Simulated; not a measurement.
# LuOs2O4, PBE with spin-orbit coupling: a self-consistent calculation at fixed positions

Program: an electronic-structure code (development build), plane waves with its own PAW datasets. The cell is a known structure type with other elements put in, at an estimated volume. It was generated, and needn't be a real material.

## Input

Lengths are in Å, energies in eV and positions fractional. Keys for the starting density, mixing and convergence are left out.

```yaml
crystal:
  lattice:
    - [3.48852, 0.0, 0.0]
    - [-1.74426, 3.02115, 0.0]
    - [0.0, -2.014097, 8.544036]
  atoms:
    - { symbol: Lu, position: [0.0, 0.0, 0.0] }
    - { symbol: Os, position: [0.21518, 0.43036, 0.64554], spin: 2, spin_axis: [0.0, -0.22944, 0.97332] }
    - { symbol: Os, position: [0.78482, 0.56964, 0.35446], spin: 2, spin_axis: [0.0, -0.22944, 0.97332] }
    - { symbol: O, position: [0.1281, 0.2562, 0.3843] }
    - { symbol: O, position: [0.8719, 0.7438, 0.6157] }
    - { symbol: O, position: [0.2926, 0.5852, 0.8778] }
    - { symbol: O, position: [0.7074, 0.4148, 0.1222] }
kpoints:
  mp_grid: { grid: [6, 6, 2], shift: [0.0, 0.0, 0.0] }
magnetization:
  noncollinear: true
  spin_orbit: true
scf:
  occupations: { method: fermi_dirac }
hamiltonian:
  pseudopotentials: { kind: paw_fr }
  xc: pbe
basis:
  ecutwfc: 420
```

## Result

- Free energy: -39843.4933 eV per cell, -5691.9276 eV per atom (its zero depends on the PAW datasets)
- Energy extrapolated to zero smearing: -39843.4067 eV per cell
- Valence electrons: 81
- k-points at the start of the run: 26
- Spin: spinor wavefunctions, with every site's spin moment under 0.01 μB

Electrons near each atom are the smooth valence density's integral over a sphere (radii in Å: Lu 1.40, Os 1.40, O 0.95). The spheres may overlap, only waves up to 11 Å⁻¹ are summed, and the values aren't ionic charges.

| Atom | Electrons |
|---|---|
| Lu 1 | 23.02 |
| Os 2 | 15.05 |
| Os 3 | 15.05 |
| O 4 | 5.76 |
| O 5 | 5.76 |
| O 6 | 5.78 |
| O 7 | 5.78 |

Long-wave Fourier components of the smooth valence density, as its integral over the cell times exp(-iG·r), in electrons:

| h k l | d, Å | Re | Im |
|---|---|---|---|
| 0 0 1 | 8.544 | 5.21 | 0.00 |
| 0 0 2 | 4.272 | 15.8 | 0.00 |
| 0 1 -1 | 3.000 | 24.7 | 0.00 |
| 1 0 0 | 3.000 | 24.7 | 0.00 |
| 1 -1 0 | 3.000 | 24.7 | 0.00 |
| 0 1 0 | 2.941 | -7.02 | 0.00 |
| 1 0 -1 | 2.941 | -7.02 | 0.00 |
| 1 -1 1 | 2.941 | -7.02 | 0.00 |
| 0 0 3 | 2.848 | 31.6 | 0.00 |
| 0 1 -2 | 2.733 | 22.6 | 0.00 |
| 1 0 1 | 2.733 | 22.6 | 0.00 |
| 1 -1 -1 | 2.733 | 22.6 | 0.00 |
| 0 1 1 | 2.603 | 16.5 | 0.00 |
| 1 0 -2 | 2.603 | 16.5 | 0.00 |

This state isn't known to be the ground state.
